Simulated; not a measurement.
# Si2Ir2Tb, HSE06: a self-consistent calculation at fixed positions

Program: an electronic-structure code (development build), plane waves with its own PAW datasets. The cell is a known structure type with other elements put in, at an estimated volume. It was generated, and needn't be a real material.

## Input

Lengths are in Å, energies in eV and positions fractional. Keys for the starting density, mixing and convergence are left out.

```yaml
crystal:
  lattice:
    - [0.0, 3.96275298, 0.0]
    - [3.96275298, 0.0, 0.0]
    - [1.98137699, 1.98137699, -4.96666453]
  atoms:
    - { symbol: Si, position: [0.38, 0.38, 0.24] }
    - { symbol: Si, position: [0.62, 0.62, 0.76] }
    - { symbol: Ir, position: [0.75, 0.25, 0.5], spin: 1.0 }
    - { symbol: Ir, position: [0.25, 0.75, 0.5], spin: 1.0 }
    - { symbol: Tb, position: [0.0, 0.0, 0.0], spin: 6.0 }
kpoints:
  mp_grid: { grid: [3, 3, 2], shift: [0, 0, 0] }
magnetization:
  spin_polarized: true
scf:
  occupations: { method: fermi_dirac }
hamiltonian:
  pseudopotentials: { kind: paw }
  xc: hse06
basis:
  ecutwfc: 420
```

## Result

The hybrid ran on the mesh above. Its free energy and density were then corrected to a 5×5×4 mesh, by adding the change that a PBE run showed between the two meshes.

- Free energy: -35098.1082 eV per cell, -7019.6216 eV per atom (its zero depends on the PAW datasets)
- Valence electrons: 61
- Spin: collinear
- Total spin moment of the cell: about 6.2 μB

Electrons near each atom are the smooth valence density's integral over a sphere (radii in Å: Si 1.40, Ir 1.40, Tb 1.40). The spheres may overlap, only waves up to 11 Å⁻¹ are summed, and the values aren't ionic charges. The spin moments are the program's own, from other spheres that don't overlap.

| Atom | Electrons | Spin moment, μB |
|---|---|---|
| Si 1 | 4.27 | 0.00 |
| Si 2 | 4.27 | 0.00 |
| Ir 3 | 16.47 | 0.01 |
| Ir 4 | 16.47 | 0.01 |
| Tb 5 | 16.74 | 6.07 |

Long-wave Fourier components of the smooth valence density, as its integral over the cell times exp(-iG·r), in electrons:

| h k l | d, Å | Re | Im |
|---|---|---|---|
| 0 0 1 | 4.967 | -12.1 | 0.00 |
| 0 1 1 | 3.681 | 10.7 | 0.00 |
| 1 0 0 | 3.681 | 10.7 | 0.00 |
| 0 1 0 | 3.681 | 10.7 | 0.00 |
| 1 0 1 | 3.681 | 10.7 | 0.00 |
| 1 1 1 | 2.802 | -6.04 | 0.00 |
| 1 -1 0 | 2.802 | -6.04 | 0.00 |
| 0 1 2 | 2.541 | 10.7 | 0.00 |
| 1 0 -1 | 2.541 | 10.7 | 0.00 |
| 0 1 -1 | 2.541 | 10.7 | 0.00 |
| 1 0 2 | 2.541 | 10.7 | 0.00 |
| 0 0 2 | 2.483 | 24.4 | 0.00 |
| 1 1 0 | 2.441 | 25.2 | 0.00 |
| 1 1 2 | 2.441 | 25.2 | 0.00 |

This state isn't known to be the ground state. A hybrid can settle in a wrong state on a partly filled d or f shell, so these values are doubtful.
